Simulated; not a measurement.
# F6CoPb, r2SCAN: a self-consistent calculation at fixed positions

Program: an electronic-structure code (development build), plane waves with its own PAW datasets. The cell is a known structure type with other elements put in, then strained and with its atoms displaced. It was generated, and needn't be a real material.

## Input

Lengths are in Å, energies in eV and positions fractional. Keys for the starting density, mixing and convergence are left out.

```yaml
crystal:
  lattice:
    - [5.155964, -0.07349, -0.113775]
    - [-2.641626, 4.657095, 0.021877]
    - [-0.06307, -3.117717, 5.183621]
  atoms:
    - { symbol: F, position: [0.206503, 0.877213, 0.819995] }
    - { symbol: F, position: [0.952012, 0.209214, 0.860228] }
    - { symbol: F, position: [0.639671, 0.541571, 0.772129] }
    - { symbol: F, position: [0.767995, 0.124268, 0.171381] }
    - { symbol: F, position: [0.099305, 0.824496, 0.22408] }
    - { symbol: F, position: [0.405621, 0.462614, 0.227184] }
    - { symbol: Co, position: [0.991085, 0.005383, 0.012016] }
    - { symbol: Pb, position: [0.450703, 0.947532, 0.485472] }
kpoints:
  mp_grid: { grid: [4, 5, 4], shift: [0.5, 0.0, 0.0] }
magnetization:
  spin_polarized: false
scf:
  occupations: { method: fermi_dirac }
  lower_state_search: "off"
hamiltonian:
  pseudopotentials: { kind: paw }
  xc: r2scan
basis:
  ecutwfc: 500
```

## Result

- Free energy: -21908.9509 eV per cell, -2738.6189 eV per atom (its zero depends on the PAW datasets)
- Energy extrapolated to zero smearing: -21908.8628 eV per cell
- Valence electrons: 73
- k-points at the start of the run: 40
- Spin: not polarised

Electrons near each atom are the smooth valence density's integral over a sphere (radii in Å: F 0.96, Co 1.39, Pb 1.40). The spheres may overlap, only waves up to 11 Å⁻¹ are summed, and the values aren't ionic charges.

| Atom | Electrons |
|---|---|
| F 1 | 6.72 |
| F 2 | 6.68 |
| F 3 | 6.66 |
| F 4 | 6.74 |
| F 5 | 6.74 |
| F 6 | 6.67 |
| Co 7 | 17.96 |
| Pb 8 | 11.85 |

Long-wave Fourier components of the smooth valence density, as its integral over the cell times exp(-iG·r), in electrons:

| h k l | d, Å | Re | Im |
|---|---|---|---|
| 0 0 1 | 5.156 | 17.1 | -3.26 |
| 0 1 -1 | 4.445 | 9.06 | -3.57 |
| 1 -1 0 | 4.405 | 7.13 | -0.49 |
| 1 0 0 | 4.223 | 8.96 | -2.38 |
| 0 1 0 | 3.938 | 23.5 | 2.16 |
| 1 0 -1 | 3.930 | 29.1 | 3.24 |
| 1 -1 1 | 3.874 | 24.8 | 4.21 |
| 1 -1 -1 | 2.993 | 14.1 | 3.02 |
| 0 1 -2 | 2.988 | 22.5 | -1.98 |
| 1 0 1 | 2.855 | 20.2 | 4.83 |
| 1 -2 1 | 2.677 | 5.33 | 0.40 |
| 1 1 -1 | 2.610 | 5.06 | 5.60 |
| 1 0 -2 | 2.594 | 2.15 | -0.89 |
| 0 0 2 | 2.578 | -3.75 | 2.38 |

This state isn't known to be the ground state.
